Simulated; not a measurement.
# I11Pd3, a composed functional: a self-consistent calculation at fixed positions

Program: an electronic-structure code (development build), plane waves with its own PAW datasets. The system is an isolated atom, molecule or cluster in a periodic box.

## Input

Lengths are in Å, energies in eV and positions fractional. Keys for the starting density, mixing and convergence are left out.

```yaml
crystal:
  lattice:
    - [18.381629, 0.0, 0.0]
    - [0.0, 18.63449, 0.0]
    - [0.0, 0.0, 19.965525]
  atoms:
    - { symbol: I, position: [0.673822619, 0.578776522, 0.421707267] }
    - { symbol: I, position: [0.609936999, 0.353630923, 0.355808994] }
    - { symbol: I, position: [0.401982539, 0.321056475, 0.473476828] }
    - { symbol: I, position: [0.421959519, 0.464675871, 0.299652716] }
    - { symbol: I, position: [0.496858073, 0.678943525, 0.391069197] }
    - { symbol: I, position: [0.39199373, 0.644150644, 0.63672168] }
    - { symbol: I, position: [0.325472986, 0.598611457, 0.461369129] }
    - { symbol: Pd, position: [0.36150213, 0.459349116, 0.469790702], spin: 1 }
    - { symbol: Pd, position: [0.444855726, 0.659761797, 0.51275104], spin: 1 }
    - { symbol: I, position: [0.674527014, 0.386124314, 0.539205526] }
    - { symbol: Pd, position: [0.538469417, 0.349792149, 0.507946339], spin: 1 }
    - { symbol: I, position: [0.498888357, 0.488441864, 0.506149341] }
    - { symbol: I, position: [0.578263235, 0.518593272, 0.700347284] }
    - { symbol: I, position: [0.479429737, 0.342476424, 0.679483791] }
kpoints:
  mp_grid: { grid: [1, 1, 1], shift: [0.0, 0.0, 0.0] }
magnetization:
  spin_polarized: true
scf:
  occupations: { method: gaussian, width: 0.0195 }
hamiltonian:
  pseudopotentials: { kind: paw }
  xc: { exchange: rpw86, correlation: lyp }
basis:
  ecutwfc: 420
```

## Result

- Free energy: -104218.4069 eV per cell, -7444.1719 eV per atom (its zero depends on the PAW datasets)
- Energy extrapolated to zero smearing: -104218.4067 eV per cell
- Valence electrons: 241
- k-points at the start of the run: 1
- Spin: collinear

Electrons near each atom are the smooth valence density's integral over a sphere (radii in Å: I 1.40, Pd 1.40). The spheres may overlap, only waves up to 11 Å⁻¹ are summed, and the values aren't ionic charges. The spin moments are the program's own, from other spheres that don't overlap.

| Atom | Electrons | Spin moment, μB |
|---|---|---|
| I 1 | 14.87 | -0.48 |
| I 2 | 14.87 | 0.49 |
| I 3 | 15.03 | 0.01 |
| I 4 | 14.88 | 0.57 |
| I 5 | 14.95 | -0.12 |
| I 6 | 14.97 | 0.06 |
| I 7 | 14.99 | 0.02 |
| Pd 8 | 17.06 | 0.09 |
| Pd 9 | 17.06 | 0.04 |
| I 10 | 14.95 | 0.12 |
| Pd 11 | 17.04 | 0.24 |
| I 12 | 14.95 | 0.06 |
| I 13 | 14.85 | 0.76 |
| I 14 | 14.87 | 0.59 |

Long-wave Fourier components of the smooth valence density, as its integral over the cell times exp(-iG·r), in electrons:

| h k l | d, Å | Re | Im |
|---|---|---|---|
| 0 0 1 | 19.965 | -185 | -6.96 |
| 0 1 0 | 18.634 | -172 | -14.3 |
| 1 0 0 | 18.382 | -187 | -12.4 |
| 0 1 1 | 13.623 | 131 | 14.1 |
| 0 1 -1 | 13.623 | 128 | 2.69 |
| 1 0 1 | 13.523 | 139 | 13.8 |
| 1 0 -1 | 13.523 | 141 | 11.7 |
| 1 1 0 | 13.086 | 151 | 20.3 |
| 1 -1 0 | 13.086 | 111 | -6.37 |
| 1 1 1 | 10.945 | -109 | -11.2 |
| 1 1 -1 | 10.945 | -116 | -19.4 |
| 1 -1 1 | 10.945 | -70.1 | -5.60 |
| 1 -1 -1 | 10.945 | -87.2 | 5.18 |
| 0 0 2 | 9.983 | 78.7 | 22.1 |

This state isn't known to be the ground state.
